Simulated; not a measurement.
# Ru2CaHg2, PBE: a self-consistent calculation at fixed positions

Program: an electronic-structure code (development build), plane waves with its own PAW datasets. The cell is a known structure type with other elements put in, at an estimated volume. It was generated, and needn't be a real material.

## Input

Lengths are in Å, energies in eV and positions fractional. Keys for the starting density, mixing and convergence are left out.

```yaml
crystal:
  lattice:
    - [4.295281, 0.0, 0.0]
    - [-2.14764, 3.719825, 0.0]
    - [0.0, 0.0, 7.234483]
  atoms:
    - { symbol: Ru, position: [0.3333, 0.6667, 0.2583] }
    - { symbol: Ru, position: [0.6667, 0.3333, 0.7417] }
    - { symbol: Ca, position: [0.0, 0.0, 0.0] }
    - { symbol: Hg, position: [0.3333, 0.6667, 0.6303] }
    - { symbol: Hg, position: [0.6667, 0.3333, 0.3697] }
kpoints:
  mp_grid: { grid: [5, 5, 3], shift: [0.0, 0.0, 0.5] }
magnetization:
  spin_polarized: false
scf:
  occupations: { method: fermi_dirac }
  lower_state_search: "off"
hamiltonian:
  pseudopotentials: { kind: paw }
  xc: pbe
basis:
  ecutwfc: 420
```

## Result

- Free energy: -41196.4422 eV per cell, -8239.2884 eV per atom (its zero depends on the PAW datasets)
- Energy extrapolated to zero smearing: -41196.2885 eV per cell
- Valence electrons: 82
- k-points at the start of the run: 24
- Spin: not polarised

Electrons near each atom are the smooth valence density's integral over a sphere (radii in Å: Ru 1.40, Ca 1.40, Hg 1.40). The spheres may overlap, only waves up to 11 Å⁻¹ are summed, and the values aren't ionic charges.

| Atom | Electrons |
|---|---|
| Ru 1 | 15.07 |
| Ru 2 | 15.07 |
| Ca 3 | 8.44 |
| Hg 4 | 18.79 |
| Hg 5 | 18.79 |

Long-wave Fourier components of the smooth valence density, as its integral over the cell times exp(-iG·r), in electrons:

| h k l | d, Å | Re | Im |
|---|---|---|---|
| 0 0 1 | 7.234 | -17.7 | 0.00 |
| 0 1 0 | 3.720 | -19.3 | 0.00 |
| 1 0 0 | 3.720 | -19.3 | 0.00 |
| 1 -1 0 | 3.720 | -19.4 | 0.00 |
| 0 0 2 | 3.617 | -17.8 | 0.00 |
| 0 1 1 | 3.308 | 16.9 | 0.00 |
| 0 1 -1 | 3.308 | 14.6 | 0.00 |
| 1 0 1 | 3.308 | 14.6 | 0.00 |
| 1 0 -1 | 3.308 | 16.9 | 0.00 |
| 1 -1 1 | 3.308 | 16.9 | 0.00 |
| 1 -1 -1 | 3.308 | 14.6 | 0.00 |
| 0 1 2 | 2.593 | 31.1 | 0.00 |
| 0 1 -2 | 2.593 | -3.24 | 0.00 |
| 1 0 2 | 2.593 | -3.24 | 0.00 |

This state isn't known to be the ground state.
